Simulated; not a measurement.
# PdPtF6, PBE with spin-orbit coupling: a self-consistent calculation at fixed positions

Program: an electronic-structure code (development build), plane waves with its own PAW datasets. The cell is strained, with displaced atoms. It was generated, and needn't be a real material.

## Input

Lengths are in Å, energies in eV and positions fractional. Keys for the starting density, mixing and convergence are left out.

```yaml
crystal:
  lattice:
    - [5.092891, -0.126385, -0.023572]
    - [-2.655898, 4.381638, -0.095373]
    - [0.050641, -2.996164, 5.053158]
  atoms:
    - { symbol: Pd, position: [0.976473, 0.993708, 0.993589], spin: 1, spin_axis: [0.00862, -0.51, 0.86013] }
    - { symbol: Pt, position: [0.507979, 0.013276, 0.497123] }
    - { symbol: F, position: [0.278492, 0.168439, 0.725095] }
    - { symbol: F, position: [0.566899, 0.838785, 0.741698] }
    - { symbol: F, position: [0.877194, 0.489998, 0.74107] }
    - { symbol: F, position: [0.709126, 0.810973, 0.244448] }
    - { symbol: F, position: [0.419758, 0.14591, 0.269538] }
    - { symbol: F, position: [0.097377, 0.525925, 0.272047] }
kpoints:
  mp_grid: { grid: [5, 5, 4], shift: [0.5, 0.5, 0.5] }
magnetization:
  noncollinear: true
  spin_orbit: true
scf:
  occupations: { method: cold, width: 0.0736 }
hamiltonian:
  pseudopotentials: { kind: paw_fr }
  xc: pbe
basis:
  ecutwfc: 420
```

## Result

- Free energy: -24376.0709 eV per cell, -3047.0089 eV per atom (its zero depends on the PAW datasets)
- Energy extrapolated to zero smearing: -24376.0709 eV per cell
- Valence electrons: 78
- k-points at the start of the run: 100
- Spin: spinor wavefunctions
- Total spin moment of the cell: about (1.6, -0.8, 0.9) μB

Electrons near each atom are the smooth valence density's integral over a sphere (radii in Å: Pd 1.40, Pt 1.40, F 0.96). The spheres may overlap, only waves up to 11 Å⁻¹ are summed, and the values aren't ionic charges. The spin moments are the program's own, under a smooth weight round each atom that overlaps its neighbours', so an atom can show some of a neighbour's spin and they needn't add up to the total.

| Atom | Electrons | Spin moment (x, y, z), μB |
|---|---|---|
| Pd 1 | 16.90 | 1.01, -0.43, 0.57 |
| Pt 2 | 17.46 | 0.07, -0.08, 0.05 |
| F 3 | 6.68 | 0.07, -0.04, 0.04 |
| F 4 | 6.64 | 0.12, -0.05, 0.07 |
| F 5 | 6.77 | 0.11, -0.05, 0.06 |
| F 6 | 6.67 | 0.10, -0.05, 0.06 |
| F 7 | 6.70 | 0.06, -0.04, 0.04 |
| F 8 | 6.70 | 0.09, -0.05, 0.05 |

Long-wave Fourier components of the smooth valence density, as the integral over the cell of the density times exp(-iG·r), in electrons:

| h k l | d, Å | Re | Im |
|---|---|---|---|
| 0 0 1 | 4.977 | -2.63 | 0.35 |
| 1 -1 0 | 4.274 | -1.73 | -0.50 |
| 0 1 -1 | 4.196 | -1.41 | 2.46 |
| 1 0 0 | 4.085 | -3.66 | 2.86 |
| 1 -1 1 | 3.869 | 28.5 | 4.28 |
| 1 0 -1 | 3.773 | 26.9 | 2.54 |
| 0 1 0 | 3.657 | 25.3 | 0.76 |
| 0 1 -2 | 2.892 | 21.1 | -1.80 |
| 1 -1 -1 | 2.846 | 19.8 | 1.23 |
| 1 0 1 | 2.770 | 19.4 | 2.76 |
| 1 -2 1 | 2.558 | 1.61 | 2.22 |
| 2 -1 0 | 2.544 | 5.17 | 1.57 |
| 1 -1 2 | 2.503 | 2.69 | -0.01 |
| 1 0 -2 | 2.490 | 3.57 | 0.44 |

This state isn't known to be the ground state.
